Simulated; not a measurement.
# NaCrSe2, a composed functional: a self-consistent calculation at fixed positions

Program: an electronic-structure code (development build), plane waves with its own PAW datasets. The cell is strained, with displaced atoms. It was generated, and needn't be a real material.

## Input

Lengths are in Å, energies in eV and positions fractional. Keys for the starting density, mixing and convergence are left out.

```yaml
crystal:
  lattice:
    - [1.792735, 3.084216, -0.027136]
    - [-1.992246, 3.199404, -0.049771]
    - [0.107735, -2.175422, 6.818323]
  atoms:
    - { symbol: Na, position: [0.534806, 0.535148, 0.523004] }
    - { symbol: Cr, position: [0.015892, 0.022645, 0.986624], spin: 3.0 }
    - { symbol: Se, position: [0.350468, 0.363642, 0.792176] }
    - { symbol: Se, position: [0.718001, 0.71222, 0.163446] }
kpoints:
  mp_grid: { grid: [4, 3, 2], shift: [0, 0, 0] }
magnetization:
  spin_polarized: true
scf:
  occupations: { method: fermi_dirac, width: 0.0584 }
hamiltonian:
  pseudopotentials: { kind: paw }
  xc: { preset: r2scan0, exx: 0.313 }
basis:
  ecutwfc: 500
```

## Result

The hybrid ran on the mesh above. Its free energy and density were then corrected to a 6×6×3 mesh, by adding the change that an r2SCAN run showed between the two meshes.

- Free energy: -15827.1328 eV per cell, -3956.7832 eV per atom (its zero depends on the PAW datasets)
- Valence electrons: 55
- k-points at the start of the run: 14
- Spin: collinear
- Total spin moment of the cell: about 3.0 μB

Electrons near each atom are the smooth valence density's integral over a sphere (radii in Å: Na 1.40, Cr 1.40, Se 1.40). The spheres may overlap, only waves up to 11 Å⁻¹ are summed, and the values aren't ionic charges. The spin moments are the program's own, from other spheres that don't overlap.

| Atom | Electrons | Spin moment, μB |
|---|---|---|
| Na 1 | 8.33 | 0.00 |
| Cr 2 | 13.41 | 2.92 |
| Se 3 | 15.36 | -0.08 |
| Se 4 | 15.30 | -0.12 |

Long-wave Fourier components of the smooth valence density, as the integral over the cell of the density times exp(-iG·r), in electrons:

| h k l | d, Å | Re | Im |
|---|---|---|---|
| 0 0 1 | 6.791 | 16.0 | 3.88 |
| 0 0 2 | 3.395 | 0.82 | -4.82 |
| 0 1 0 | 3.275 | -7.26 | 2.59 |
| 0 1 -1 | 3.186 | -4.92 | 5.75 |
| 1 0 0 | 3.114 | -5.95 | 2.43 |
| 1 1 -1 | 3.111 | 11.3 | -6.96 |
| 1 0 -1 | 3.014 | -4.78 | 5.46 |
| 1 1 0 | 2.978 | 2.70 | 0.96 |
| 0 1 1 | 2.759 | 27.9 | -4.14 |
| 1 1 -2 | 2.699 | 29.3 | -17.9 |
| 1 0 1 | 2.677 | 28.3 | -3.44 |
| 0 1 -2 | 2.607 | -3.76 | 0.20 |
| 1 0 -2 | 2.497 | -4.62 | 0.88 |
| 1 1 1 | 2.458 | -14.4 | 7.72 |

This state isn't known to be the ground state. The atoms' spin moments are those before the correction to the finer mesh.
